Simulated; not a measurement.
# Pd4Ge4Cu4, PBE: a self-consistent calculation at fixed positions

Program: an electronic-structure code (development build), plane waves with its own PAW datasets. The cell is a known structure type with other elements put in, at an estimated volume. It was generated, and needn't be a real material.

## Input

Lengths are in Å, energies in eV and positions fractional. Keys for the starting density, mixing and convergence are left out.

```yaml
crystal:
  lattice:
    - [6.551546, 0.0, 0.0]
    - [0.0, 3.828097, 0.0]
    - [0.0, 0.0, 7.523747]
  atoms:
    - { symbol: Pd, position: [0.523, 0.25, 0.322] }
    - { symbol: Pd, position: [0.977, 0.75, 0.822] }
    - { symbol: Pd, position: [0.023, 0.25, 0.178] }
    - { symbol: Pd, position: [0.477, 0.75, 0.678] }
    - { symbol: Ge, position: [0.768, 0.25, 0.624] }
    - { symbol: Ge, position: [0.732, 0.75, 0.124] }
    - { symbol: Ge, position: [0.268, 0.25, 0.876] }
    - { symbol: Ge, position: [0.232, 0.75, 0.376] }
    - { symbol: Cu, position: [0.145, 0.25, 0.562] }
    - { symbol: Cu, position: [0.355, 0.75, 0.062] }
    - { symbol: Cu, position: [0.645, 0.25, 0.938] }
    - { symbol: Cu, position: [0.855, 0.75, 0.438] }
kpoints:
  mp_grid: { grid: [3, 5, 3], shift: [0.5, 0.5, 0.5] }
magnetization:
  spin_polarized: false
scf:
  occupations: { method: gaussian, width: 0.0503 }
  lower_state_search: "off"
hamiltonian:
  pseudopotentials: { kind: paw }
  xc: pbe
basis:
  ecutwfc: 420
```

## Result

- Free energy: -71573.5216 eV per cell, -5964.4601 eV per atom (its zero depends on the PAW datasets)
- Energy extrapolated to zero smearing: -71573.5115 eV per cell
- Valence electrons: 204
- k-points at the start of the run: 12
- Spin: not polarised

Electrons near each atom are the smooth valence density's integral over a sphere (radii in Å: Pd 1.40, Ge 1.40, Cu 1.40). The spheres may overlap, only waves up to 11 Å⁻¹ are summed, and the values aren't ionic charges.

| Atom | Electrons |
|---|---|
| Pd 1 | 17.18 |
| Pd 2 | 17.18 |
| Pd 3 | 17.18 |
| Pd 4 | 17.18 |
| Ge 5 | 13.03 |
| Ge 6 | 13.03 |
| Ge 7 | 13.03 |
| Ge 8 | 13.03 |
| Cu 9 | 18.60 |
| Cu 10 | 18.60 |
| Cu 11 | 18.60 |
| Cu 12 | 18.60 |

Long-wave Fourier components of the smooth valence density, as its integral over the cell times exp(-iG·r), in electrons:

| h k l | d, Å | Re | Im |
|---|---|---|---|
| 1 0 1 | 4.941 | -16.2 | 0.00 |
| 1 0 -1 | 4.941 | -16.2 | 0.00 |
| 0 0 2 | 3.762 | 12.3 | 0.00 |
| 0 1 1 | 3.412 | 6.32 | 0.00 |
| 0 1 -1 | 3.412 | -6.32 | 0.00 |
| 2 0 0 | 3.276 | -6.68 | 0.00 |
| 1 0 2 | 3.262 | 0.95 | 0.00 |
| 1 0 -2 | 3.262 | -0.95 | 0.00 |
| 1 1 1 | 3.026 | 12.3 | 0.00 |
| 1 1 -1 | 3.026 | 12.3 | 0.00 |
| 1 -1 1 | 3.026 | -12.3 | 0.00 |
| 1 -1 -1 | 3.026 | -12.3 | 0.00 |
| 2 0 1 | 3.003 | 3.36 | 0.00 |
| 2 0 -1 | 3.003 | -3.36 | 0.00 |

This state isn't known to be the ground state.
